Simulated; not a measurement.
# SnB2O6MgCo, PBE +U: a self-consistent calculation at fixed positions

Program: an electronic-structure code (development build), plane waves with its own PAW datasets. The cell is a crystal's, with a point defect. It was generated, and needn't be a real material.

## Input

Lengths are in Å, energies in eV and positions fractional. Keys for the starting density, mixing and convergence are left out.

```yaml
crystal:
  lattice:
    - [2.448809, 4.371081, -0.008875]
    - [-2.522991, 4.413909, -0.006555]
    - [-2.500717, 1.476157, 5.283032]
  atoms:
    - { symbol: Sn, position: [0.514511, 0.000859, 0.49578] }
    - { symbol: B, position: [0.275842, 0.45595, 0.814943] }
    - { symbol: B, position: [0.731261, 0.547982, 0.185455] }
    - { symbol: O, position: [0.522694, 0.243628, 0.735353] }
    - { symbol: O, position: [0.236728, 0.788322, 0.734167] }
    - { symbol: O, position: [0.984509, 0.488455, 0.740775] }
    - { symbol: O, position: [0.479913, 0.747648, 0.2678] }
    - { symbol: O, position: [0.779899, 0.219775, 0.259574] }
    - { symbol: O, position: [0.020678, 0.501697, 0.268111] }
    - { symbol: Mg, position: [0.005621, 0.998716, 0.001955] }
    - { symbol: Co, position: [0.096106, 0.791513, 0.461612] }
  symmetry: { detect: false, time_reversal: true }
kpoints:
  mp_grid: { grid: [4, 5, 4], shift: [0.0, 0.5, 0.5] }
magnetization:
  spin_polarized: true
scf:
  occupations: { method: fermi_dirac }
  lower_state_search: "off"
hamiltonian:
  pseudopotentials: { kind: paw }
  xc: pbe
  hubbard:
    projectors: all-electron-ortho-atomic
    sites: [{ species: Co, l: d, u_eff: 5.94 }]
total_charge: 1
basis:
  ecutwfc: 420
```

## Result

- Free energy: -16798.0420 eV per cell, -1527.0947 eV per atom (its zero depends on the PAW datasets)
- Energy extrapolated to zero smearing: -16797.9958 eV per cell
- Valence electrons: 82
- k-points at the start of the run: 40
- Spin: collinear
- Total spin moment of the cell: about 2.7 μB

Electrons near each atom are the smooth valence density's integral over a sphere (radii in Å: Sn 1.40, B 1.15, O 0.95, Mg 1.40, Co 1.39). The spheres may overlap, only waves up to 11 Å⁻¹ are summed, and the values aren't ionic charges. The spin moments are the program's own, from other spheres that don't overlap.

| Atom | Electrons | Spin moment, μB |
|---|---|---|
| Sn 1 | 12.08 | -0.04 |
| B 2 | 4.86 | -0.01 |
| B 3 | 4.88 | 0.01 |
| O 4 | 5.79 | 0.02 |
| O 5 | 5.86 | 0.04 |
| O 6 | 5.80 | 0.02 |
| O 7 | 5.80 | 0.01 |
| O 8 | 5.94 | 0.02 |
| O 9 | 5.78 | 0.01 |
| Mg 10 | 8.96 | 0.00 |
| Co 11 | 17.78 | 2.26 |

Eigenvalues of the Hubbard occupation matrices (spin up; spin down):

- Co 11 3d: 0.96 0.99 0.99 0.99 1.00; 0.07 0.14 0.20 0.97 0.98

Long-wave Fourier components of the smooth valence density, as its integral over the cell times exp(-iG·r), in electrons:

| h k l | d, Å | Re | Im |
|---|---|---|---|
| 0 0 1 | 5.284 | -18.6 | -3.93 |
| 1 1 0 | 4.236 | 9.54 | 9.06 |
| 0 1 1 | 4.202 | -1.33 | -14.2 |
| 1 0 0 | 4.143 | 10.6 | -7.52 |
| 1 1 1 | 3.836 | -1.55 | -12.1 |
| 0 1 0 | 3.821 | 9.94 | 12.9 |
| 1 0 -1 | 3.780 | -2.38 | 9.69 |
| 1 1 -1 | 2.948 | 12.4 | -6.31 |
| 0 1 2 | 2.931 | 20.4 | 12.0 |
| 1 0 1 | 2.909 | 11.8 | 3.20 |
| 0 0 2 | 2.642 | -1.48 | 5.87 |
| 1 1 2 | 2.566 | 3.04 | 10.5 |
| 0 1 -1 | 2.565 | -6.91 | -10.2 |
| 1 0 -2 | 2.554 | 3.83 | -9.30 |

This state isn't known to be the ground state.
